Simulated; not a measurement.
# Cl6Rh2Hg4Sr2, a composed functional: a self-consistent calculation at fixed positions

Program: an electronic-structure code (development build), plane waves with its own PAW datasets. The cell is a stack of two films. It was generated, and needn't be a real material.

## Input

Lengths are in Å, energies in eV and positions fractional. Keys for the starting density, mixing and convergence are left out.

```yaml
crystal:
  lattice:
    - [6.00753, 0.041648, -0.055475]
    - [0.681416, -6.003376, -0.067174]
    - [-0.091238, 0.099644, 9.803787]
  atoms:
    - { symbol: Cl, position: [0.893971, 0.200529, 0.349671] }
    - { symbol: Cl, position: [0.687055, 0.488776, 0.134414] }
    - { symbol: Cl, position: [0.153337, 0.565163, 0.271086] }
    - { symbol: Cl, position: [0.948931, 0.016046, 0.032622] }
    - { symbol: Cl, position: [0.403153, 0.097152, 0.208233] }
    - { symbol: Cl, position: [0.617718, 0.661115, 0.425788] }
    - { symbol: Rh, position: [0.04853, 0.276809, 0.151095] }
    - { symbol: Rh, position: [0.52558, 0.378147, 0.317499] }
    - { symbol: Hg, position: [0.411603, 0.504469, 0.605955] }
    - { symbol: Hg, position: [0.686109, 0.786521, 0.787909] }
    - { symbol: Hg, position: [0.639466, 0.09709, 0.568346] }
    - { symbol: Hg, position: [0.095208, 0.539786, 0.817687] }
    - { symbol: Sr, position: [0.168279, 0.02042, 0.687374] }
    - { symbol: Sr, position: [0.617288, 0.291967, 0.903835] }
kpoints:
  mp_grid: { grid: [3, 3, 2], shift: [0.0, 0.0, 0.0] }
magnetization:
  spin_polarized: false
scf:
  occupations: { method: gaussian, width: 0.0718 }
  lower_state_search: "off"
hamiltonian:
  pseudopotentials: { kind: paw }
  xc: { exchange: rpw86, correlation: lda }
basis:
  ecutwfc: 420
```

## Result

- Free energy: -82883.4263 eV per cell, -5920.2447 eV per atom (its zero depends on the PAW datasets)
- Energy extrapolated to zero smearing: -82883.4248 eV per cell
- Valence electrons: 176
- k-points at the start of the run: 10
- Spin: not polarised

Electrons near each atom are the smooth valence density's integral over a sphere (radii in Å: Cl 1.28, Rh 1.40, Hg 1.40, Sr 1.40). The spheres may overlap, only waves up to 11 Å⁻¹ are summed, and the values aren't ionic charges.

| Atom | Electrons |
|---|---|
| Cl 1 | 6.41 |
| Cl 2 | 6.50 |
| Cl 3 | 6.37 |
| Cl 4 | 6.53 |
| Cl 5 | 6.44 |
| Cl 6 | 6.52 |
| Rh 7 | 16.77 |
| Rh 8 | 16.81 |
| Hg 9 | 18.76 |
| Hg 10 | 18.69 |
| Hg 11 | 18.69 |
| Hg 12 | 18.65 |
| Sr 13 | 8.00 |
| Sr 14 | 8.11 |

Long-wave Fourier components of the smooth valence density, as its integral over the cell times exp(-iG·r), in electrons:

| h k l | d, Å | Re | Im |
|---|---|---|---|
| 0 0 1 | 9.801 | -11.2 | 13.5 |
| 0 1 0 | 6.007 | -25.7 | -24.2 |
| 1 0 0 | 5.973 | -18.7 | 13.6 |
| 0 1 -1 | 5.169 | 33.7 | -3.12 |
| 1 0 -1 | 5.138 | 40.1 | 2.52 |
| 0 1 1 | 5.076 | -36.1 | 6.04 |
| 1 0 1 | 5.064 | 32.6 | -7.55 |
| 0 0 2 | 4.901 | -31.2 | -9.05 |
| 1 1 0 | 4.479 | 3.54 | 20.1 |
| 1 1 -1 | 4.116 | 3.10 | -1.40 |
| 1 1 1 | 4.032 | -38.7 | -33.1 |
| 1 -1 0 | 4.028 | 9.49 | 20.1 |
| 0 1 -2 | 3.836 | 33.5 | 6.58 |
| 1 0 -2 | 3.819 | 2.79 | 9.13 |

This state isn't known to be the ground state.
